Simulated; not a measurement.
# Te2, PBE: a self-consistent calculation at fixed positions

Program: an electronic-structure code (development build), plane waves with its own PAW datasets. The cell is a known structure type with other elements put in, then strained and with its atoms displaced. It was generated, and needn't be a real material.

## Input

Lengths are in Å, energies in eV and positions fractional. Keys for the starting density, mixing and convergence are left out.

```yaml
crystal:
  lattice:
    - [3.70042, -0.041744, -0.091263]
    - [-1.886361, 3.175002, -0.00233]
    - [-0.148759, -0.090272, 5.941571]
  atoms:
    - { symbol: Te, position: [0.399525, 0.702499, 0.212127] }
    - { symbol: Te, position: [0.663314, 0.317817, 0.74931] }
kpoints:
  mp_grid: { grid: [6, 6, 3], shift: [0.5, 0.0, 0.0] }
magnetization:
  spin_polarized: false
scf:
  occupations: { method: fermi_dirac }
  lower_state_search: "off"
hamiltonian:
  pseudopotentials: { kind: paw }
  xc: pbe
basis:
  ecutwfc: 420
```

## Result

- Free energy: -13958.9041 eV per cell, -6979.4521 eV per atom (its zero depends on the PAW datasets)
- Energy extrapolated to zero smearing: -13958.8700 eV per cell
- Valence electrons: 32
- k-points at the start of the run: 54
- Spin: not polarised

Electrons near each atom are the smooth valence density's integral over a sphere (radii in Å: Te 1.40). The spheres may overlap, only waves up to 11 Å⁻¹ are summed, and the values aren't ionic charges.

| Atom | Electrons |
|---|---|
| Te 1 | 13.80 |
| Te 2 | 13.80 |

Long-wave Fourier components of the smooth valence density, as its integral over the cell times exp(-iG·r), in electrons:

| h k l | d, Å | Re | Im |
|---|---|---|---|
| 0 0 1 | 5.934 | 3.15 | 0.38 |
| 1 -1 0 | 3.222 | -8.78 | 1.18 |
| 1 0 0 | 3.156 | -12.8 | 2.57 |
| 0 1 0 | 3.152 | -6.84 | 0.44 |
| 0 0 2 | 2.967 | -17.4 | -4.30 |
| 1 -1 -1 | 2.865 | -16.2 | 4.22 |
| 1 0 -1 | 2.857 | 11.0 | -3.63 |
| 0 1 -1 | 2.821 | -16.8 | 3.14 |
| 1 -1 1 | 2.799 | 14.6 | -0.18 |
| 0 1 1 | 2.749 | 15.2 | 0.87 |
| 1 0 1 | 2.721 | -13.7 | 1.05 |
| 1 0 -2 | 2.228 | 10.3 | -4.83 |
| 1 -1 -2 | 2.214 | 2.92 | -1.15 |
| 0 1 -2 | 2.195 | 1.66 | -0.52 |

This state isn't known to be the ground state.
